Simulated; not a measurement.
# TiF3, PBE +U: a self-consistent calculation at fixed positions

Program: an electronic-structure code (development build), plane waves with its own PAW datasets. The cell is a known structure type with other elements put in, at an estimated volume. It was generated, and needn't be a real material.

## Input

Lengths are in Å, energies in eV and positions fractional. Keys for the starting density, mixing and convergence are left out.

```yaml
crystal:
  lattice:
    - [3.92438368, 0.0, 0.0]
    - [0.0, 3.92438368, 0.0]
    - [0.0, 0.0, 3.92438368]
  symmetry: { detect: false, time_reversal: true }
  atoms:
    - { symbol: Ti, position: [0.0, 0.0, 0.0], spin: 1.0 }
    - { symbol: F, position: [0.5, 0.0, 0.0] }
    - { symbol: F, position: [0.0, 0.5, 0.0] }
    - { symbol: F, position: [0.0, 0.0, 0.5] }
kpoints:
  mp_grid: { grid: [5, 5, 5], shift: [0.5, 0.5, 0.5] }
magnetization:
  spin_polarized: true
scf:
  occupations: { method: fermi_dirac }
hamiltonian:
  pseudopotentials: { kind: paw }
  xc: pbe
  hubbard:
    projectors: all-electron-ortho-atomic
    sites: [{ species: Ti, l: d, u_eff: 4.29 }]
basis:
  ecutwfc: 420
```

## Result

- Free energy: -4927.3648 eV per cell, -1231.8412 eV per atom (its zero depends on the PAW datasets)
- Energy extrapolated to zero smearing: -4927.3648 eV per cell
- Valence electrons: 33
- k-points at the start of the run: 63
- Spin: collinear
- Total spin moment of the cell: about 1.0 μB

Electrons near each atom are the smooth valence density's integral over a sphere (radii in Å: Ti 1.40, F 0.96). The spheres may overlap, only waves up to 11 Å⁻¹ are summed, and the values aren't ionic charges. The spin moments are the program's own, from other spheres that don't overlap.

| Atom | Electrons | Spin moment, μB |
|---|---|---|
| Ti 1 | 11.50 | 0.72 |
| F 2 | 6.78 | 0.00 |
| F 3 | 6.78 | 0.00 |
| F 4 | 6.79 | 0.02 |

Eigenvalues of the Hubbard occupation matrices (spin up; spin down):

- Ti 1 3d: 0.08 0.09 0.17 0.17 0.99; 0.07 0.07 0.08 0.16 0.16

Long-wave Fourier components of the smooth valence density, as its integral over the cell times exp(-iG·r), in electrons:

| h k l | d, Å | Re | Im |
|---|---|---|---|
| 0 0 1 | 3.924 | 14.5 | 0.00 |
| 0 1 0 | 3.924 | 14.5 | 0.00 |
| 1 0 0 | 3.924 | 14.5 | 0.00 |
| 0 1 1 | 2.775 | 1.42 | 0.00 |
| 0 1 -1 | 2.775 | 1.42 | 0.00 |
| 1 0 1 | 2.775 | 1.42 | 0.00 |
| 1 0 -1 | 2.775 | 1.42 | 0.00 |
| 1 1 0 | 2.775 | 1.34 | 0.00 |
| 1 -1 0 | 2.775 | 1.59 | 0.00 |
| 1 1 1 | 2.266 | -8.05 | 0.00 |
| 1 1 -1 | 2.266 | -8.06 | 0.00 |
| 1 -1 1 | 2.266 | -7.93 | 0.00 |
| 1 -1 -1 | 2.266 | -7.93 | 0.00 |
| 0 0 2 | 1.962 | 16.4 | 0.00 |

This state isn't known to be the ground state.
